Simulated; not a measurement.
# Ag10Al10S20, LDA: a self-consistent calculation at fixed positions

Program: an electronic-structure code (development build), plane waves with its own PAW datasets. The cell is a slab in vacuum. It was generated, and needn't be a real material.

## Input

Lengths are in Å, energies in eV and positions fractional. Keys for the starting density, mixing and convergence are left out.

```yaml
crystal:
  lattice:
    - [5.803104, 0.0, 0.0]
    - [-0.008242, 5.766257, 0.0]
    - [0.0, 0.0, 42.28477995]
  atoms:
    - { symbol: Ag, position: [0.307731, 0.285279, 0.2700563] }
    - { symbol: Ag, position: [0.824028, 0.829078, 0.39182422] }
    - { symbol: Ag, position: [0.298452, 0.311116, 0.51707533] }
    - { symbol: Ag, position: [0.806162, 0.820045, 0.63885617] }
    - { symbol: Ag, position: [0.274607, 0.314539, 0.76307444] }
    - { symbol: Ag, position: [0.824133, 0.311244, 0.20101796] }
    - { symbol: Ag, position: [0.311097, 0.81347, 0.33129666] }
    - { symbol: Ag, position: [0.780781, 0.292619, 0.4528496] }
    - { symbol: Ag, position: [0.285165, 0.839414, 0.58003142] }
    - { symbol: Ag, position: [0.781294, 0.299565, 0.70324676] }
    - { symbol: Al, position: [0.81536, 0.809823, 0.26414134] }
    - { symbol: Al, position: [0.299307, 0.305414, 0.39323932] }
    - { symbol: Al, position: [0.81268, 0.832355, 0.52271551] }
    - { symbol: Al, position: [0.282766, 0.33334, 0.63955685] }
    - { symbol: Al, position: [0.784342, 0.829426, 0.76824266] }
    - { symbol: Al, position: [0.29991, 0.797903, 0.20707677] }
    - { symbol: Al, position: [0.795993, 0.327299, 0.32815936] }
    - { symbol: Al, position: [0.303378, 0.783781, 0.45166887] }
    - { symbol: Al, position: [0.786177, 0.332205, 0.57769178] }
    - { symbol: Al, position: [0.295343, 0.845253, 0.70104936] }
    - { symbol: S, position: [0.591794, 0.620066, 0.23996668] }
    - { symbol: S, position: [0.049094, 0.134982, 0.36203039] }
    - { symbol: S, position: [0.556464, 0.592325, 0.48562395] }
    - { symbol: S, position: [0.047524, 0.119561, 0.60517345] }
    - { symbol: S, position: [0.539736, 0.584104, 0.73309474] }
    - { symbol: S, position: [0.003227, 0.55987, 0.29921896] }
    - { symbol: S, position: [0.49296, 0.048662, 0.42661009] }
    - { symbol: S, position: [0.000126, 0.556028, 0.55055197] }
    - { symbol: S, position: [0.467219, 0.056525, 0.66809398] }
    - { symbol: S, position: [0.992499, 0.574405, 0.79430519] }
    - { symbol: S, position: [0.043927, 0.005375, 0.23438469] }
    - { symbol: S, position: [0.571432, 0.517883, 0.36329517] }
    - { symbol: S, position: [0.048709, 0.990366, 0.48409894] }
    - { symbol: S, position: [0.538495, 0.516556, 0.60571573] }
    - { symbol: S, position: [0.026543, 0.997958, 0.73091188] }
    - { symbol: S, position: [0.628364, 0.05005, 0.29707974] }
    - { symbol: S, position: [0.101748, 0.555604, 0.42574131] }
    - { symbol: S, position: [0.587643, 0.063893, 0.55125103] }
    - { symbol: S, position: [0.078732, 0.535327, 0.67010147] }
    - { symbol: S, position: [0.590398, 0.058326, 0.79898205] }
kpoints:
  mp_grid: { grid: [3, 3, 1], shift: [0.0, 0.5, 0.0] }
magnetization:
  spin_polarized: false
scf:
  occupations: { method: gaussian, width: 0.2777 }
  lower_state_search: "off"
hamiltonian:
  pseudopotentials: { kind: paw }
  xc: lda
efield:
  axis: 3
  dipole_correction: true
basis:
  ecutwfc: 420
```

## Result

- Free energy: -97118.1805 eV per cell, -2427.9545 eV per atom (its zero depends on the PAW datasets)
- Energy extrapolated to zero smearing: -97117.9951 eV per cell
- Valence electrons: 340
- k-points at the start of the run: 5
- Spin: not polarised

Electrons near each atom are the smooth valence density's integral over a sphere (radii in Å: Ag 1.40, Al 1.40, S 1.32). The spheres may overlap, only waves up to 11 Å⁻¹ are summed, and the values aren't ionic charges.

| Atom | Electrons |
|---|---|
| Ag 1 | 17.92 |
| Ag 2 | 17.97 |
| Ag 3 | 17.95 |
| Ag 4 | 17.93 |
| Ag 5 | 17.90 |
| Ag 6 | 17.80 |
| Ag 7 | 17.91 |
| Ag 8 | 18.02 |
| Ag 9 | 18.10 |
| Ag 10 | 18.00 |
| Al 11 | 2.95 |
| Al 12 | 2.36 |
| Al 13 | 2.28 |
| Al 14 | 2.54 |
| Al 15 | 2.45 |
| Al 16 | 1.95 |
| Al 17 | 2.48 |
| Al 18 | 2.70 |
| Al 19 | 2.80 |
| Al 20 | 2.40 |
| S 21 | 5.48 |
| S 22 | 5.43 |
| S 23 | 5.32 |
| S 24 | 5.47 |
| S 25 | 5.28 |
| S 26 | 5.42 |
| S 27 | 5.47 |
| S 28 | 5.49 |
| S 29 | 5.48 |
| S 30 | 5.12 |
| S 31 | 5.48 |
| S 32 | 5.38 |
| S 33 | 5.35 |
| S 34 | 5.46 |
| S 35 | 5.42 |
| S 36 | 5.42 |
| S 37 | 5.49 |
| S 38 | 5.49 |
| S 39 | 5.41 |
| S 40 | 5.11 |

Long-wave Fourier components of the smooth valence density, as its integral over the cell times exp(-iG·r), in electrons:

| h k l | d, Å | Re | Im |
|---|---|---|---|
| 0 0 1 | 42.285 | -162 | -3.44 |
| 0 0 2 | 21.142 | -57.7 | -4.56 |
| 0 0 3 | 14.095 | 23.7 | 2.11 |
| 0 0 4 | 10.571 | 37.1 | 3.66 |
| 0 0 5 | 8.457 | 14.5 | 4.58 |
| 0 0 6 | 7.048 | -22.5 | -2.01 |
| 0 0 7 | 6.041 | -12.6 | -11.0 |
| 1 0 0 | 5.803 | 6.49 | 3.02 |
| 0 1 0 | 5.766 | -0.87 | -29.0 |
| 1 0 1 | 5.749 | 0.93 | 2.11 |
| 1 0 -1 | 5.749 | -0.12 | 2.44 |
| 0 1 1 | 5.713 | -7.31 | -8.74 |
| 0 1 -1 | 5.713 | -11.2 | -4.67 |
| 1 0 2 | 5.596 | 4.32 | -7.00 |

This state isn't known to be the ground state.
